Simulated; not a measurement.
# Fe4B4O12, r2SCAN: a self-consistent calculation at fixed positions

Program: an electronic-structure code (development build), plane waves with its own PAW datasets. The cell is strained, with displaced atoms. It was generated, and needn't be a real material.

## Input

Lengths are in Å, energies in eV and positions fractional. Keys for the starting density, mixing and convergence are left out.

```yaml
crystal:
  lattice:
    - [4.382476, 2.488033, -4.800761]
    - [-2.264671, 3.955045, 0.052982]
    - [2.168807, 1.326871, 4.825093]
  atoms:
    - { symbol: Fe, position: [0.003085, 0.987897, 0.998059] }
    - { symbol: Fe, position: [0.499511, 0.490339, 0.493409] }
    - { symbol: Fe, position: [0.981423, 0.487486, 0.515969] }
    - { symbol: Fe, position: [0.503133, 0.982732, 0.982837] }
    - { symbol: B, position: [0.260942, 0.468148, 0.018248] }
    - { symbol: B, position: [0.744122, 0.990409, 0.481266] }
    - { symbol: B, position: [0.262206, 0.990068, 0.498356] }
    - { symbol: B, position: [0.774293, 0.513143, 0.985664] }
    - { symbol: O, position: [0.411397, 0.385981, 0.143092] }
    - { symbol: O, position: [0.898042, 0.822405, 0.627436] }
    - { symbol: O, position: [0.257428, 0.794209, 0.021204] }
    - { symbol: O, position: [0.762712, 0.288031, 0.509616] }
    - { symbol: O, position: [0.121518, 0.344108, 0.876043] }
    - { symbol: O, position: [0.597462, 0.8629, 0.323325] }
    - { symbol: O, position: [0.108469, 0.130053, 0.37464] }
    - { symbol: O, position: [0.59883, 0.638996, 0.848119] }
    - { symbol: O, position: [0.256306, 0.699936, 0.512483] }
    - { symbol: O, position: [0.75705, 0.203884, 0.991221] }
    - { symbol: O, position: [0.392847, 0.166424, 0.662853] }
    - { symbol: O, position: [0.905661, 0.647968, 0.132952] }
kpoints:
  mp_grid: { grid: [3, 4, 4], shift: [0.0, 0.0, 0.0] }
magnetization:
  spin_polarized: false
scf:
  occupations: { method: fermi_dirac }
  lower_state_search: "off"
hamiltonian:
  pseudopotentials: { kind: paw }
  xc: r2scan
basis:
  ecutwfc: 500
```

## Result

- Free energy: -25392.6250 eV per cell, -1269.6313 eV per atom (its zero depends on the PAW datasets)
- Energy extrapolated to zero smearing: -25392.3418 eV per cell
- Valence electrons: 148
- k-points at the start of the run: 26
- Spin: not polarised

Electrons near each atom are the smooth valence density's integral over a sphere (radii in Å: Fe 1.40, B 1.15, O 0.95). The spheres may overlap, only waves up to 11 Å⁻¹ are summed, and the values aren't ionic charges.

| Atom | Electrons |
|---|---|
| Fe 1 | 16.15 |
| Fe 2 | 16.16 |
| Fe 3 | 16.49 |
| Fe 4 | 16.41 |
| B 5 | 7.04 |
| B 6 | 5.77 |
| B 7 | 6.16 |
| B 8 | 6.03 |
| O 9 | 6.16 |
| O 10 | 5.94 |
| O 11 | 5.81 |
| O 12 | 5.98 |
| O 13 | 6.07 |
| O 14 | 6.02 |
| O 15 | 5.98 |
| O 16 | 5.91 |
| O 17 | 5.93 |
| O 18 | 5.86 |
| O 19 | 5.94 |
| O 20 | 6.08 |

Long-wave Fourier components of the smooth valence density, as the integral over the cell of the density times exp(-iG·r), in electrons:

| h k l | d, Å | Re | Im |
|---|---|---|---|
| 1 0 0 | 6.696 | -0.70 | 0.63 |
| 0 0 1 | 5.246 | 1.21 | 2.26 |
| 1 0 -1 | 4.816 | -0.74 | -2.14 |
| 0 1 0 | 4.556 | -1.45 | 1.29 |
| 1 -1 0 | 3.775 | 1.12 | -0.56 |
| 1 1 0 | 3.759 | 0.85 | -1.69 |
| 1 0 1 | 3.672 | -1.23 | -0.83 |
| 0 1 1 | 3.478 | 35.5 | 2.85 |
| 0 1 -1 | 3.404 | 31.1 | 4.17 |
| 1 -1 -1 | 3.349 | -1.70 | 4.50 |
| 2 0 0 | 3.348 | 33.7 | 4.05 |
| 1 1 -1 | 3.272 | -1.66 | 4.96 |
| 2 0 -1 | 3.253 | 2.13 | -4.29 |
| 1 1 1 | 2.877 | -0.45 | -2.28 |

This state isn't known to be the ground state. Spin polarisation was switched off, and a magnetic state may lie much lower.
